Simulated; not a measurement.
# Cl10Sb2, a composed functional: a self-consistent calculation at fixed positions

Program: an electronic-structure code (development build), plane waves with its own PAW datasets. The cell matches entry 4124672 of the Crystallography Open Database, at 0.987 times its volume per atom.

## Input

Lengths are in Å, energies in eV and positions fractional. Keys for the starting density, mixing and convergence are left out.

```yaml
crystal:
  lattice:
    - [3.729051, 6.458905, 0.0]
    - [-3.729051, 6.458905, 0.0]
    - [0.0, 0.0, 7.975887]
  atoms:
    - { symbol: Cl, position: [0.3333, 0.3334, 0.542] }
    - { symbol: Cl, position: [0.6666, 0.6667, 0.042] }
    - { symbol: Cl, position: [0.3333, 0.3334, 0.958] }
    - { symbol: Cl, position: [0.6667, 0.6667, 0.458] }
    - { symbol: Sb, position: [0.3333, 0.3334, 0.25] }
    - { symbol: Sb, position: [0.6666, 0.6667, 0.75] }
    - { symbol: Cl, position: [0.157, 0.157, 0.25] }
    - { symbol: Cl, position: [0.843, 0.314, 0.75] }
    - { symbol: Cl, position: [0.686, 0.157, 0.25] }
    - { symbol: Cl, position: [0.843, 0.843, 0.75] }
    - { symbol: Cl, position: [0.157, 0.686, 0.25] }
    - { symbol: Cl, position: [0.314, 0.843, 0.75] }
kpoints:
  mp_grid: { grid: [3, 3, 3], shift: [0.0, 0.0, 0.5] }
magnetization:
  spin_polarized: false
scf:
  occupations: { method: cold, width: 0.0728 }
  lower_state_search: "off"
hamiltonian:
  pseudopotentials: { kind: paw }
  xc: { exchange: r2scan, correlation: pbesol }
basis:
  ecutwfc: 500
```

## Result

- Free energy: -23892.2011 eV per cell, -1991.0168 eV per atom (its zero depends on the PAW datasets)
- Energy extrapolated to zero smearing: -23892.2011 eV per cell
- Valence electrons: 100
- k-points at the start of the run: 14
- Spin: not polarised

Electrons near each atom are the smooth valence density's integral over a sphere (radii in Å: Cl 1.28, Sb 1.40). The spheres may overlap, only waves up to 11 Å⁻¹ are summed, and the values aren't ionic charges.

| Atom | Electrons |
|---|---|
| Cl 1 | 6.26 |
| Cl 2 | 6.26 |
| Cl 3 | 6.26 |
| Cl 4 | 6.26 |
| Sb 5 | 13.30 |
| Sb 6 | 13.30 |
| Cl 7 | 6.26 |
| Cl 8 | 6.26 |
| Cl 9 | 6.26 |
| Cl 10 | 6.26 |
| Cl 11 | 6.26 |
| Cl 12 | 6.26 |

Long-wave Fourier components of the smooth valence density, as its integral over the cell times exp(-iG·r), in electrons:

| h k l | d, Å | Re | Im |
|---|---|---|---|
| 0 1 0 | 6.459 | -16.3 | 0.01 |
| 1 0 0 | 6.459 | -16.3 | -0.01 |
| 1 1 0 | 6.459 | -16.3 | 0.00 |
| 0 1 1 | 5.019 | -23.5 | 0.00 |
| 0 1 -1 | 5.019 | 23.5 | 0.00 |
| 1 0 1 | 5.019 | -23.5 | -0.01 |
| 1 0 -1 | 5.019 | 23.5 | 0.00 |
| 1 1 1 | 5.019 | 23.5 | 0.00 |
| 1 1 -1 | 5.019 | -23.5 | 0.00 |
| 0 0 2 | 3.988 | -32.0 | 0.00 |
| 1 -1 0 | 3.729 | 29.0 | 0.02 |
| 1 2 0 | 3.729 | 29.0 | -0.01 |
| 2 1 0 | 3.729 | 29.0 | 0.01 |
| 0 1 2 | 3.393 | -3.24 | 0.00 |

This state isn't known to be the ground state.
